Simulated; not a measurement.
# Ag2Y2, r2SCAN: a self-consistent calculation at fixed positions

Program: an electronic-structure code (development build), plane waves with its own PAW datasets. The cell is strained, with displaced atoms. It was generated, and needn't be a real material.

## Input

Lengths are in Å, energies in eV and positions fractional. Keys for the starting density, mixing and convergence are left out.

```yaml
crystal:
  lattice:
    - [7.379919, -0.069611, -0.052669]
    - [-0.034805, 3.730875, -0.012471]
    - [-0.026334, -0.012471, 3.652078]
  atoms:
    - { symbol: Ag, position: [0.003079, 0.988615, 0.992409] }
    - { symbol: Ag, position: [0.514651, 0.013414, 0.993291] }
    - { symbol: "Y", position: [0.252282, 0.500249, 0.51662] }
    - { symbol: "Y", position: [0.753357, 0.520394, 0.511872] }
kpoints:
  mp_grid: { grid: [3, 5, 5], shift: [0.5, 0.0, 0.0] }
magnetization:
  spin_polarized: false
scf:
  occupations: { method: fermi_dirac }
  lower_state_search: "off"
hamiltonian:
  pseudopotentials: { kind: paw }
  xc: r2scan
basis:
  ecutwfc: 500
```

## Result

- Free energy: -22928.6898 eV per cell, -5732.1725 eV per atom (its zero depends on the PAW datasets)
- Energy extrapolated to zero smearing: -22928.6612 eV per cell
- Valence electrons: 60
- k-points at the start of the run: 38
- Spin: not polarised

Electrons near each atom are the smooth valence density's integral over a sphere (radii in Å: Ag 1.40, Y 1.40). The spheres may overlap, only waves up to 11 Å⁻¹ are summed, and the values aren't ionic charges.

| Atom | Electrons |
|---|---|
| Ag 1 | 18.12 |
| Ag 2 | 18.11 |
| Y 3 | 8.71 |
| Y 4 | 8.74 |

Long-wave Fourier components of the smooth valence density, as the integral over the cell of the density times exp(-iG·r), in electrons:

| h k l | d, Å | Re | Im |
|---|---|---|---|
| 1 0 0 | 7.378 | 0.14 | 1.29 |
| 0 1 0 | 3.730 | 16.1 | 0.66 |
| 2 0 0 | 3.689 | 15.9 | -2.76 |
| 0 0 1 | 3.652 | 16.1 | 2.43 |
| 1 -1 0 | 3.355 | 0.64 | -1.12 |
| 1 1 0 | 3.304 | -0.57 | 3.14 |
| 1 0 -1 | 3.292 | -0.12 | 0.87 |
| 1 0 1 | 3.254 | 0.14 | 1.02 |
| 2 -1 0 | 2.648 | 31.5 | -2.13 |
| 0 1 -1 | 2.619 | 31.2 | -0.94 |
| 2 0 -1 | 2.614 | 30.9 | -3.03 |
| 0 1 1 | 2.600 | 30.9 | -0.46 |
| 2 1 0 | 2.599 | 30.6 | -3.46 |
| 2 0 1 | 2.577 | 30.6 | -2.54 |

This state isn't known to be the ground state.
